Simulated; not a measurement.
# O6KClAs4, r2SCAN: a self-consistent calculation at fixed positions

Program: an electronic-structure code (development build), plane waves with its own PAW datasets. The cell is strained, with displaced atoms. It was generated, and needn't be a real material.

## Input

Lengths are in Å, energies in eV and positions fractional. Keys for the starting density, mixing and convergence are left out.

```yaml
crystal:
  lattice:
    - [5.415881, -0.067952, 0.00545]
    - [-2.766788, 4.680018, -0.015874]
    - [0.009215, -0.025671, 9.127247]
  atoms:
    - { symbol: O, position: [0.525417, 0.057459, 0.323376] }
    - { symbol: O, position: [0.4564, 0.462956, 0.309461] }
    - { symbol: O, position: [0.001837, 0.498235, 0.313203] }
    - { symbol: O, position: [0.012647, 0.468764, 0.686848] }
    - { symbol: O, position: [0.501147, 0.503701, 0.692376] }
    - { symbol: O, position: [0.522512, 0.020622, 0.691855] }
    - { symbol: K, position: [0.987158, 0.005794, 0.515183] }
    - { symbol: Cl, position: [0.970419, 0.983788, 0.989853] }
    - { symbol: As, position: [0.322208, 0.676427, 0.219829] }
    - { symbol: As, position: [0.70038, 0.330196, 0.19271] }
    - { symbol: As, position: [0.367787, 0.656788, 0.788667] }
    - { symbol: As, position: [0.679312, 0.346724, 0.783765] }
kpoints:
  mp_grid: { grid: [4, 4, 2], shift: [0.5, 0.0, 0.0] }
magnetization:
  spin_polarized: false
scf:
  occupations: { method: fermi_dirac, width: 0.0172 }
  lower_state_search: "off"
hamiltonian:
  pseudopotentials: { kind: paw }
  xc: r2scan
total_charge: -2
basis:
  ecutwfc: 500
```

## Result

- Free energy: -25479.8045 eV per cell, -2123.3170 eV per atom (its zero depends on the PAW datasets)
- Energy extrapolated to zero smearing: -25479.8016 eV per cell
- Valence electrons: 114
- k-points at the start of the run: 16
- Spin: not polarised

Electrons near each atom are the smooth valence density's integral over a sphere (radii in Å: O 0.95, K 1.40, Cl 1.28, As 1.40). The spheres may overlap, only waves up to 11 Å⁻¹ are summed, and the values aren't ionic charges.

| Atom | Electrons |
|---|---|
| O 1 | 5.79 |
| O 2 | 5.69 |
| O 3 | 5.93 |
| O 4 | 5.81 |
| O 5 | 6.03 |
| O 6 | 5.85 |
| K 7 | 7.81 |
| Cl 8 | 6.21 |
| As 9 | 14.99 |
| As 10 | 15.01 |
| As 11 | 15.41 |
| As 12 | 15.42 |

Long-wave Fourier components of the smooth valence density, as its integral over the cell times exp(-iG·r), in electrons:

| h k l | d, Å | Re | Im |
|---|---|---|---|
| 0 0 1 | 9.127 | -0.81 | 1.75 |
| 1 -1 0 | 4.730 | -23.5 | 4.20 |
| 0 1 0 | 4.645 | -24.1 | -4.21 |
| 1 0 0 | 4.628 | -21.2 | 3.93 |
| 0 0 2 | 4.564 | -52.5 | -1.57 |
| 1 -1 1 | 4.207 | -5.22 | 5.56 |
| 1 -1 -1 | 4.192 | -1.01 | -8.05 |
| 0 1 -1 | 4.149 | -2.90 | 2.37 |
| 0 1 1 | 4.130 | -4.50 | 0.34 |
| 1 0 -1 | 4.129 | 0.05 | 6.14 |
| 1 0 1 | 4.125 | -5.68 | -0.94 |
| 1 -1 2 | 3.292 | 31.9 | 0.49 |
| 1 -1 -2 | 3.277 | 34.3 | -5.18 |
| 0 1 -2 | 3.264 | 37.0 | 1.66 |

This state isn't known to be the ground state.
